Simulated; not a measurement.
# Au4In4, r2SCAN: a self-consistent calculation at fixed positions

Program: an electronic-structure code (development build), plane waves with its own PAW datasets. The cell is a crystal's, with a point defect. It was generated, and needn't be a real material.

## Input

Lengths are in Å, energies in eV and positions fractional. Keys for the starting density, mixing and convergence are left out.

```yaml
crystal:
  lattice:
    - [6.501854, 3.748931, 0.079014]
    - [-2.183228, 3.776545, -0.031901]
    - [0.070858, -0.006155, 5.582868]
  atoms:
    - { symbol: Au, position: [0.990149, 0.066805, 0.995066] }
    - { symbol: Au, position: [0.518731, 0.548121, 0.996899] }
    - { symbol: In, position: [0.96154, 0.975142, 0.477455] }
    - { symbol: Au, position: [0.511951, 0.500124, 0.483179] }
    - { symbol: In, position: [0.188081, 0.474892, 0.202088] }
    - { symbol: In, position: [0.681834, 0.011219, 0.215805] }
    - { symbol: Au, position: [0.351135, 0.036927, 0.74456] }
    - { symbol: In, position: [0.846445, 0.448808, 0.787935] }
kpoints:
  mp_grid: { grid: [3, 4, 3], shift: [0.5, 0.5, 0.5] }
magnetization:
  spin_polarized: false
scf:
  occupations: { method: fermi_dirac }
  lower_state_search: "off"
hamiltonian:
  pseudopotentials: { kind: paw }
  xc: r2scan
basis:
  ecutwfc: 500
```

## Result

- Free energy: -75100.3663 eV per cell, -9387.5458 eV per atom (its zero depends on the PAW datasets)
- Energy extrapolated to zero smearing: -75100.3077 eV per cell
- Valence electrons: 128
- k-points at the start of the run: 18
- Spin: not polarised

Electrons near each atom are the smooth valence density's integral over a sphere (radii in Å: Au 1.40, In 1.40). The spheres may overlap, only waves up to 11 Å⁻¹ are summed, and the values aren't ionic charges.

| Atom | Electrons |
|---|---|
| Au 1 | 18.20 |
| Au 2 | 17.98 |
| In 3 | 11.59 |
| Au 4 | 17.86 |
| In 5 | 11.45 |
| In 6 | 11.60 |
| Au 7 | 17.74 |
| In 8 | 11.73 |

Long-wave Fourier components of the smooth valence density, as its integral over the cell times exp(-iG·r), in electrons:

| h k l | d, Å | Re | Im |
|---|---|---|---|
| 1 0 0 | 7.504 | -10.2 | 2.58 |
| 0 0 1 | 5.582 | 13.2 | 3.63 |
| 1 0 1 | 4.524 | 12.3 | -1.91 |
| 1 0 -1 | 4.434 | 2.66 | 3.44 |
| 0 1 0 | 4.362 | -0.56 | -8.84 |
| 1 -1 0 | 3.772 | 29.6 | 7.15 |
| 1 1 0 | 3.770 | 26.8 | -9.67 |
| 2 0 0 | 3.752 | 29.3 | 9.20 |
| 0 1 -1 | 3.462 | -2.81 | -8.91 |
| 0 1 1 | 3.413 | 5.24 | 1.23 |
| 1 -1 1 | 3.160 | 30.0 | 3.82 |
| 2 0 1 | 3.144 | -27.6 | -2.33 |
| 1 1 -1 | 3.127 | -27.9 | -2.69 |
| 1 1 1 | 3.121 | 30.4 | -16.0 |

This state isn't known to be the ground state.
